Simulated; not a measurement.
# F6AsK, PBE with spin-orbit coupling: a self-consistent calculation at fixed positions

Program: an electronic-structure code (development build), plane waves with its own PAW datasets. The cell matches entry 2310606 of the Crystallography Open Database, at 1.028 times its volume per atom.

## Input

Lengths are in Å, energies in eV and positions fractional. Keys for the starting density, mixing and convergence are left out.

```yaml
crystal:
  lattice:
    - [3.709711, 2.141803, 2.433786]
    - [-3.709711, 2.141803, 2.433786]
    - [0.0, -4.283606, 2.433786]
  atoms:
    - { symbol: F, position: [0.265, 0.265, 0.926] }
    - { symbol: F, position: [0.926, 0.265, 0.265] }
    - { symbol: F, position: [0.265, 0.926, 0.265] }
    - { symbol: F, position: [0.074, 0.735, 0.735] }
    - { symbol: F, position: [0.735, 0.735, 0.074] }
    - { symbol: F, position: [0.735, 0.074, 0.735] }
    - { symbol: As, position: [0.0, 0.0, 0.0] }
    - { symbol: K, position: [0.5, 0.5, 0.5] }
kpoints:
  mp_grid: { grid: [4, 4, 4], shift: [0.0, 0.0, 0.0] }
magnetization:
  noncollinear: true
  spin_orbit: true
scf:
  occupations: { method: cold, width: 0.1641 }
hamiltonian:
  pseudopotentials: { kind: paw_fr }
  xc: pbe
basis:
  ecutwfc: 420
```

## Result

- Free energy: -11246.6286 eV per cell, -1405.8286 eV per atom (its zero depends on the PAW datasets)
- Energy extrapolated to zero smearing: -11246.6286 eV per cell
- Valence electrons: 66
- k-points at the start of the run: 13
- Spin: spinor wavefunctions, with every site's spin moment under 0.01 μB

Electrons near each atom are the smooth valence density's integral over a sphere (radii in Å: F 0.96, As 1.40, K 1.40). The spheres may overlap, only waves up to 11 Å⁻¹ are summed, and the values aren't ionic charges.

| Atom | Electrons |
|---|---|
| F 1 | 6.69 |
| F 2 | 6.69 |
| F 3 | 6.69 |
| F 4 | 6.69 |
| F 5 | 6.69 |
| F 6 | 6.69 |
| As 7 | 15.84 |
| K 8 | 7.80 |

Long-wave Fourier components of the smooth valence density, as its integral over the cell times exp(-iG·r), in electrons:

| h k l | d, Å | Re | Im |
|---|---|---|---|
| 0 0 1 | 4.824 | 14.3 | 0.00 |
| 0 1 0 | 4.824 | 14.3 | 0.00 |
| 1 0 0 | 4.824 | 14.3 | 0.00 |
| 1 -1 0 | 3.710 | 16.0 | 0.00 |
| 0 1 -1 | 3.710 | 16.0 | 0.00 |
| 1 0 -1 | 3.710 | 16.0 | 0.00 |
| 1 0 1 | 3.174 | 12.4 | 0.00 |
| 0 1 1 | 3.174 | 12.4 | 0.00 |
| 1 1 0 | 3.174 | 12.4 | 0.00 |
| 1 -1 1 | 2.941 | 15.2 | 0.00 |
| 1 -1 -1 | 2.941 | 15.2 | 0.00 |
| 1 1 -1 | 2.941 | 15.2 | 0.00 |
| 1 1 1 | 2.434 | -23.1 | 0.00 |
| 0 0 2 | 2.412 | -0.61 | 0.00 |

This state isn't known to be the ground state.
